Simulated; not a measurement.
# Bi2O6Fe2, a composed functional: a self-consistent calculation at fixed positions

Program: an electronic-structure code (development build), plane waves with its own PAW datasets. The cell is a crystal's, with a point defect. It was generated, and needn't be a real material.

## Input

Lengths are in Å, energies in eV and positions fractional. Keys for the starting density, mixing and convergence are left out.

```yaml
crystal:
  lattice:
    - [2.831519, 4.917431, 0.021984]
    - [-2.802144, 4.900471, 0.000811]
    - [-2.794385, 1.638743, 4.703358]
  atoms:
    - { symbol: Bi, position: [0.020943, 0.975981, 0.009554] }
    - { symbol: Bi, position: [0.504432, 0.034986, 0.491447] }
    - { symbol: O, position: [0.209269, 0.589727, 0.653333] }
    - { symbol: Fe, position: [0.712407, 0.568108, 0.168076] }
    - { symbol: Fe, position: [0.41767, 0.656076, 0.871249] }
    - { symbol: O, position: [0.935361, 0.545168, 0.873488] }
    - { symbol: O, position: [0.527227, 0.041331, 0.87602] }
    - { symbol: O, position: [0.444251, 0.65006, 0.361567] }
    - { symbol: O, position: [0.00628, 0.549903, 0.375554] }
    - { symbol: O, position: [0.91126, 0.092822, 0.364323] }
kpoints:
  mp_grid: { grid: [4, 5, 4], shift: [0.0, 0.5, 0.0] }
magnetization:
  spin_polarized: false
scf:
  occupations: { method: gaussian, width: 0.1176 }
  lower_state_search: "off"
hamiltonian:
  pseudopotentials: { kind: paw }
  xc: { exchange: { b88: 0.31, rpw86: 0.69 }, correlation: pbe }
basis:
  ecutwfc: 420
```

## Result

- Free energy: -37355.5891 eV per cell, -3735.5589 eV per atom (its zero depends on the PAW datasets)
- Energy extrapolated to zero smearing: -37355.5558 eV per cell
- Valence electrons: 98
- k-points at the start of the run: 42
- Spin: not polarised

Electrons near each atom are the smooth valence density's integral over a sphere (radii in Å: Bi 1.40, O 0.95, Fe 1.40). The spheres may overlap, only waves up to 11 Å⁻¹ are summed, and the values aren't ionic charges.

| Atom | Electrons |
|---|---|
| Bi 1 | 12.68 |
| Bi 2 | 12.70 |
| O 3 | 5.30 |
| Fe 4 | 16.66 |
| Fe 5 | 16.04 |
| O 6 | 5.46 |
| O 7 | 5.54 |
| O 8 | 5.57 |
| O 9 | 5.52 |
| O 10 | 5.51 |

Long-wave Fourier components of the smooth valence density, as its integral over the cell times exp(-iG·r), in electrons:

| h k l | d, Å | Re | Im |
|---|---|---|---|
| 0 0 1 | 4.710 | 9.97 | -3.13 |
| 1 0 0 | 4.641 | -9.36 | 3.97 |
| 1 1 0 | 4.630 | 6.12 | -11.3 |
| 0 1 1 | 4.601 | -9.37 | 14.0 |
| 1 1 1 | 4.040 | 3.58 | -12.4 |
| 0 1 0 | 4.020 | -7.15 | 21.2 |
| 1 0 -1 | 4.009 | -11.9 | 12.4 |
| 1 0 1 | 2.877 | 18.6 | -2.88 |
| 1 1 -1 | 2.861 | 22.4 | -12.3 |
| 0 1 2 | 2.854 | 15.7 | -1.58 |
| 2 1 0 | 2.837 | 13.8 | -2.81 |
| 1 2 1 | 2.822 | 14.1 | 0.41 |
| 1 -1 -1 | 2.817 | 25.9 | 7.06 |
| 1 1 2 | 2.454 | -1.71 | 10.3 |

This state isn't known to be the ground state.
